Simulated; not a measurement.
# O8H4In4, revPBE: a self-consistent calculation at fixed positions

Program: an electronic-structure code (development build), plane waves with its own PAW datasets. The cell is a known structure type with other elements put in, at an estimated volume, with no exact symmetry. It was generated, and needn't be a real material.

## Input

Lengths are in Å, energies in eV and positions fractional. Keys for the starting density, mixing and convergence are left out.

```yaml
crystal:
  lattice:
    - [4.79691274, 0.00034739, -0.05289825]
    - [0.00075317, 10.50077494, -0.0314452]
    - [-0.03474194, -0.00953788, 3.09288695]
  atoms:
    - { symbol: O, position: [0.701972, 0.191839, 0.262799] }
    - { symbol: O, position: [0.277832, 0.802992, 0.759649] }
    - { symbol: O, position: [0.224837, 0.314969, 0.754894] }
    - { symbol: O, position: [0.799071, 0.69793, 0.255705] }
    - { symbol: H, position: [0.415168, 0.085657, 0.251912] }
    - { symbol: H, position: [0.603357, 0.913574, 0.757648] }
    - { symbol: H, position: [0.91219, 0.417563, 0.741604] }
    - { symbol: H, position: [0.107747, 0.58275, 0.259223] }
    - { symbol: In, position: [0.033283, 0.853755, 0.269157] }
    - { symbol: In, position: [0.960866, 0.150762, 0.74655] }
    - { symbol: In, position: [0.564914, 0.641109, 0.754917] }
    - { symbol: In, position: [0.439363, 0.357458, 0.25598] }
    - { symbol: O, position: [0.190502, 0.04664, 0.25289] }
    - { symbol: O, position: [0.819526, 0.945114, 0.743605] }
    - { symbol: O, position: [0.704092, 0.444991, 0.733651] }
    - { symbol: O, position: [0.284703, 0.554922, 0.208871] }
kpoints:
  mp_grid: { grid: [4, 2, 6], shift: [0.0, 0.5, 0.5] }
magnetization:
  spin_polarized: false
scf:
  occupations: { method: fermi_dirac }
  lower_state_search: "off"
hamiltonian:
  pseudopotentials: { kind: paw }
  xc: revpbe
basis:
  ecutwfc: 420
```

## Result

- Free energy: -27026.5980 eV per cell, -1689.1624 eV per atom (its zero depends on the PAW datasets)
- Energy extrapolated to zero smearing: -27026.5980 eV per cell
- Valence electrons: 104
- k-points at the start of the run: 24
- Spin: not polarised

Electrons near each atom are the smooth valence density's integral over a sphere (radii in Å: O 0.95, H 0.66, In 1.40). The spheres may overlap, only waves up to 11 Å⁻¹ are summed, and the values aren't ionic charges.

| Atom | Electrons |
|---|---|
| O 1 | 5.77 |
| O 2 | 5.78 |
| O 3 | 5.88 |
| O 4 | 5.84 |
| H 5 | 0.70 |
| H 6 | 0.79 |
| H 7 | 0.89 |
| H 8 | 1.21 |
| In 9 | 12.22 |
| In 10 | 11.87 |
| In 11 | 11.89 |
| In 12 | 12.20 |
| O 13 | 5.79 |
| O 14 | 5.87 |
| O 15 | 5.87 |
| O 16 | 5.97 |

Long-wave Fourier components of the smooth valence density, as the integral over the cell of the density times exp(-iG·r), in electrons:

| h k l | d, Å | Re | Im |
|---|---|---|---|
| 0 1 0 | 10.501 | -0.91 | 0.31 |
| 0 2 0 | 5.250 | -8.37 | 1.00 |
| 1 0 0 | 4.796 | 2.50 | -0.04 |
| 1 1 0 | 4.363 | 23.4 | 2.29 |
| 1 -1 0 | 4.362 | 26.8 | -1.19 |
| 1 2 0 | 3.541 | 9.85 | -0.30 |
| 1 -2 0 | 3.541 | -10.3 | -1.14 |
| 0 3 0 | 3.500 | -0.08 | -0.17 |
| 0 0 1 | 3.092 | -0.85 | 0.18 |
| 0 1 -1 | 2.971 | -1.97 | 1.48 |
| 0 1 1 | 2.962 | -1.00 | -0.17 |
| 1 3 0 | 2.827 | -19.5 | -0.94 |
| 1 -3 0 | 2.827 | -17.2 | -1.72 |
| 0 2 -1 | 2.672 | -2.90 | -1.34 |

This state isn't known to be the ground state.
